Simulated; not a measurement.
# Au8Ga16Co, r2SCAN: a self-consistent calculation at fixed positions

Program: an electronic-structure code (development build), plane waves with its own PAW datasets. The cell is a crystal's, with a point defect. It was generated, and needn't be a real material.

## Input

Lengths are in Å, energies in eV and positions fractional. Keys for the starting density, mixing and convergence are left out.

```yaml
crystal:
  lattice:
    - [-2.994686, 2.998347, -6.068506]
    - [-6.749808, 2.798146, 3.314371]
    - [6.87127, 6.185674, -0.346459]
  atoms:
    - { symbol: Au, position: [0.000268, 0.000327, 0.003439] }
    - { symbol: Au, position: [0.992307, 0.996025, 0.497726] }
    - { symbol: Au, position: [0.49603, 0.004341, 0.747091] }
    - { symbol: Au, position: [0.500994, 0.996956, 0.248986] }
    - { symbol: Au, position: [0.252382, 0.498823, 0.125932] }
    - { symbol: Au, position: [0.254858, 0.505191, 0.624555] }
    - { symbol: Au, position: [0.751924, 0.49084, 0.371048] }
    - { symbol: Au, position: [0.753195, 0.499666, 0.875783] }
    - { symbol: Ga, position: [0.81104, 0.129029, 0.284409] }
    - { symbol: Ga, position: [0.81594, 0.122424, 0.781749] }
    - { symbol: Ga, position: [0.310294, 0.128073, 0.034118] }
    - { symbol: Ga, position: [0.32178, 0.121152, 0.529539] }
    - { symbol: Ga, position: [0.06522, 0.629414, 0.409501] }
    - { symbol: Ga, position: [0.059076, 0.630374, 0.90812] }
    - { symbol: Ga, position: [0.555328, 0.621548, 0.658002] }
    - { symbol: Ga, position: [0.560411, 0.620255, 0.15703] }
    - { symbol: Ga, position: [0.436029, 0.3739, 0.844731] }
    - { symbol: Ga, position: [0.439603, 0.377197, 0.344869] }
    - { symbol: Ga, position: [0.936547, 0.370457, 0.0913] }
    - { symbol: Ga, position: [0.942558, 0.367305, 0.59027] }
    - { symbol: Ga, position: [0.685722, 0.874716, 0.468242] }
    - { symbol: Ga, position: [0.68828, 0.87696, 0.973228] }
    - { symbol: Ga, position: [0.18848, 0.872355, 0.217091] }
    - { symbol: Ga, position: [0.18206, 0.875928, 0.718305] }
    - { symbol: Co, position: [0.176014, 0.270238, 0.348612] }
kpoints:
  mp_grid: { grid: [3, 3, 2], shift: [0.0, 0.0, 0.5] }
magnetization:
  spin_polarized: false
scf:
  occupations: { method: fermi_dirac, width: 0.0259 }
  lower_state_search: "off"
hamiltonian:
  pseudopotentials: { kind: paw }
  xc: r2scan
basis:
  ecutwfc: 500
```

## Result

- Free energy: -171086.4060 eV per cell, -6843.4562 eV per atom (its zero depends on the PAW datasets)
- Energy extrapolated to zero smearing: -171086.3932 eV per cell
- Valence electrons: 377
- k-points at the start of the run: 9
- Spin: not polarised

Electrons near each atom are the smooth valence density's integral over a sphere (radii in Å: Au 1.40, Ga 1.40, Co 1.39). The spheres may overlap, only waves up to 11 Å⁻¹ are summed, and the values aren't ionic charges.

| Atom | Electrons |
|---|---|
| Au 1 | 18.01 |
| Au 2 | 17.99 |
| Au 3 | 17.98 |
| Au 4 | 18.01 |
| Au 5 | 18.00 |
| Au 6 | 18.05 |
| Au 7 | 17.98 |
| Au 8 | 17.97 |
| Ga 9 | 11.93 |
| Ga 10 | 11.88 |
| Ga 11 | 11.92 |
| Ga 12 | 11.94 |
| Ga 13 | 11.93 |
| Ga 14 | 11.88 |
| Ga 15 | 11.89 |
| Ga 16 | 11.89 |
| Ga 17 | 11.89 |
| Ga 18 | 12.13 |
| Ga 19 | 11.90 |
| Ga 20 | 11.93 |
| Ga 21 | 11.90 |
| Ga 22 | 11.89 |
| Ga 23 | 11.90 |
| Ga 24 | 11.89 |
| Co 25 | 16.61 |

Long-wave Fourier components of the smooth valence density, as its integral over the cell times exp(-iG·r), in electrons:

| h k l | d, Å | Re | Im |
|---|---|---|---|
| 0 0 1 | 8.432 | -9.54 | -14.9 |
| 1 0 0 | 7.310 | 6.68 | -14.4 |
| 0 1 0 | 7.237 | -1.36 | -16.8 |
| 0 1 -1 | 7.130 | 13.8 | 7.02 |
| 1 0 1 | 5.712 | -12.8 | 2.71 |
| 1 1 0 | 5.601 | -10.5 | -3.03 |
| 1 1 -1 | 5.378 | 12.2 | -10.4 |
| 1 0 -1 | 5.353 | 7.34 | 13.1 |
| 1 -1 1 | 4.868 | 2.62 | -15.7 |
| 1 -1 0 | 4.782 | 11.6 | 8.64 |
| 0 1 1 | 4.630 | -12.1 | 10.1 |
| 0 1 -2 | 4.546 | -13.5 | 7.97 |
| 0 0 2 | 4.216 | -3.69 | 12.6 |
| 1 1 1 | 4.178 | 1.69 | 11.7 |

This state isn't known to be the ground state.
